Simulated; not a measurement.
# MgCl2, r2SCAN: a self-consistent calculation at fixed positions

Program: an electronic-structure code (development build), plane waves with its own PAW datasets. The cell is a known structure type with other elements put in, at an estimated volume. It was generated, and needn't be a real material.

## Input

Lengths are in Å, energies in eV and positions fractional. Keys for the starting density, mixing and convergence are left out.

```yaml
crystal:
  lattice:
    - [3.608471, 0.0, 0.0]
    - [-1.804235, 3.125027, 0.0]
    - [0.0, 0.0, 5.961269]
  atoms:
    - { symbol: Mg, position: [0.0, 0.0, 0.0] }
    - { symbol: Cl, position: [0.3333, 0.6667, 0.75763] }
    - { symbol: Cl, position: [0.6667, 0.3333, 0.24237] }
kpoints:
  mp_grid: { grid: [6, 6, 3], shift: [0.0, 0.0, 0.0] }
magnetization:
  spin_polarized: false
scf:
  occupations: { method: cold, width: 0.0524 }
  lower_state_search: "off"
hamiltonian:
  pseudopotentials: { kind: paw }
  xc: r2scan
basis:
  ecutwfc: 500
```

## Result

- Free energy: -4099.8905 eV per cell, -1366.6302 eV per atom (its zero depends on the PAW datasets)
- Energy extrapolated to zero smearing: -4099.8905 eV per cell
- Valence electrons: 24
- k-points at the start of the run: 34
- Spin: not polarised

Electrons near each atom are the smooth valence density's integral over a sphere (radii in Å: Mg 1.40, Cl 1.28). The spheres may overlap, only waves up to 11 Å⁻¹ are summed, and the values aren't ionic charges.

| Atom | Electrons |
|---|---|
| Mg 1 | 8.94 |
| Cl 2 | 6.28 |
| Cl 3 | 6.28 |

Long-wave Fourier components of the smooth valence density, as its integral over the cell times exp(-iG·r), in electrons:

| h k l | d, Å | Re | Im |
|---|---|---|---|
| 0 0 1 | 5.961 | 9.29 | 0.00 |
| 0 1 0 | 3.125 | 3.41 | 0.00 |
| 1 0 0 | 3.125 | 3.41 | 0.00 |
| 1 -1 0 | 3.125 | 3.41 | 0.00 |
| 0 0 2 | 2.981 | 0.12 | 0.00 |
| 0 1 1 | 2.768 | 1.22 | 0.00 |
| 0 1 -1 | 2.768 | 12.0 | 0.00 |
| 1 0 1 | 2.768 | 12.0 | 0.00 |
| 1 0 -1 | 2.768 | 1.22 | 0.00 |
| 1 -1 1 | 2.768 | 1.22 | 0.00 |
| 1 -1 -1 | 2.768 | 12.0 | 0.00 |
| 0 1 2 | 2.157 | 7.36 | 0.00 |
| 0 1 -2 | 2.157 | 8.21 | 0.00 |
| 1 0 2 | 2.157 | 8.21 | 0.00 |

This state isn't known to be the ground state.
